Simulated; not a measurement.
# Hg, PBE: a self-consistent calculation at fixed positions

Program: an electronic-structure code (development build), plane waves with its own PAW datasets. The cell matches entry 1541226 of the Crystallography Open Database, at 1.002 times its volume per atom.

## Input

Lengths are in Å, energies in eV and positions fractional. Keys for the starting density, mixing and convergence are left out.

```yaml
crystal:
  lattice:
    - [1.73128721, 0.99956318, 2.23566221]
    - [-1.73128721, 0.99956318, 2.23566221]
    - [0.0, -1.99911634, 2.23566221]
  atoms:
    - { symbol: Hg, position: [0.0, 0.0, 0.0] }
kpoints:
  mp_grid: { grid: [7, 7, 7], shift: [0.0, 0.0, 0.0] }
magnetization:
  spin_polarized: false
scf:
  occupations: { method: tetrahedron }
hamiltonian:
  pseudopotentials: { kind: paw }
  xc: pbe
basis:
  ecutwfc: 420
```

## Result

- Free energy: -13813.3469 eV per cell, -13813.3469 eV per atom (its zero depends on the PAW datasets)
- Valence electrons: 20
- k-points at the start of the run: 44
- Spin: not polarised

Electrons near each atom are the smooth valence density's integral over a sphere (radii in Å: Hg 1.40). The spheres may overlap, only waves up to 11 Å⁻¹ are summed, and the values aren't ionic charges.

| Atom | Electrons |
|---|---|
| Hg 1 | 18.59 |

Long-wave Fourier components of the smooth valence density, as its integral over the cell times exp(-iG·r), in electrons:

| h k l | d, Å | Re | Im |
|---|---|---|---|
| 0 0 1 | 2.737 | 11.5 | 0.00 |
| 0 1 0 | 2.737 | 11.5 | 0.00 |
| 1 0 0 | 2.737 | 11.5 | 0.00 |
| 1 1 1 | 2.236 | 9.11 | 0.00 |
| 0 1 1 | 2.235 | 9.13 | 0.00 |
| 1 0 1 | 2.235 | 9.13 | 0.00 |
| 1 1 0 | 2.235 | 9.13 | 0.00 |
| 0 1 -1 | 1.731 | 6.00 | 0.00 |
| 1 0 -1 | 1.731 | 6.00 | 0.00 |
| 1 -1 0 | 1.731 | 6.00 | 0.00 |
| 1 1 2 | 1.464 | 4.04 | 0.00 |
| 1 2 1 | 1.464 | 4.04 | 0.00 |
| 2 1 1 | 1.464 | 4.04 | 0.00 |
| 1 1 -1 | 1.463 | 4.02 | 0.00 |

This state isn't known to be the ground state.
